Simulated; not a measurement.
# Zn2As2Ca, PBE: a self-consistent calculation at fixed positions

Program: an electronic-structure code (development build), plane waves with its own PAW datasets. The cell is a known structure type with other elements put in, at an estimated volume. It was generated, and needn't be a real material.

## Input

Lengths are in Å, energies in eV and positions fractional. Keys for the starting density, mixing and convergence are left out.

```yaml
crystal:
  lattice:
    - [2.079976, 3.602623, 0.0]
    - [-2.079976, 3.602623, 0.0]
    - [0.0, 0.0, 7.042453]
  atoms:
    - { symbol: Zn, position: [0.3333, 0.3334, 0.6318] }
    - { symbol: Zn, position: [0.6667, 0.6666, 0.3682] }
    - { symbol: As, position: [0.3333, 0.3334, 0.2606] }
    - { symbol: As, position: [0.6667, 0.6666, 0.7394] }
    - { symbol: Ca, position: [0.0, 0.0, 0.0] }
kpoints:
  mp_grid: { grid: [5, 5, 3], shift: [0.0, 0.0, 0.5] }
magnetization:
  spin_polarized: false
scf:
  occupations: { method: fermi_dirac, width: 0.1108 }
  lower_state_search: "off"
hamiltonian:
  pseudopotentials: { kind: paw }
  xc: pbe
basis:
  ecutwfc: 420
```

## Result

- Free energy: -18170.4482 eV per cell, -3634.0896 eV per atom (its zero depends on the PAW datasets)
- Energy extrapolated to zero smearing: -18170.4455 eV per cell
- Valence electrons: 64
- k-points at the start of the run: 24
- Spin: not polarised

Electrons near each atom are the smooth valence density's integral over a sphere (radii in Å: Zn 1.40, As 1.40, Ca 1.40). The spheres may overlap, only waves up to 11 Å⁻¹ are summed, and the values aren't ionic charges.

| Atom | Electrons |
|---|---|
| Zn 1 | 11.31 |
| Zn 2 | 11.31 |
| As 3 | 14.29 |
| As 4 | 14.29 |
| Ca 5 | 8.43 |

Long-wave Fourier components of the smooth valence density, as its integral over the cell times exp(-iG·r), in electrons:

| h k l | d, Å | Re | Im |
|---|---|---|---|
| 0 0 1 | 7.043 | -8.14 | 0.00 |
| 0 1 0 | 3.603 | -14.1 | 0.00 |
| 1 0 0 | 3.603 | -14.1 | 0.00 |
| 1 1 0 | 3.603 | -14.1 | 0.00 |
| 0 0 2 | 3.521 | -17.3 | 0.00 |
| 0 1 1 | 3.207 | 5.36 | 0.00 |
| 0 1 -1 | 3.207 | 19.6 | 0.00 |
| 1 0 1 | 3.207 | 5.35 | 0.00 |
| 1 0 -1 | 3.207 | 19.6 | 0.00 |
| 1 1 1 | 3.207 | 19.6 | 0.00 |
| 1 1 -1 | 3.207 | 5.35 | 0.00 |
| 0 1 2 | 2.518 | 3.16 | 0.00 |
| 0 1 -2 | 2.518 | 25.3 | 0.00 |
| 1 0 2 | 2.518 | 3.14 | 0.00 |

This state isn't known to be the ground state.
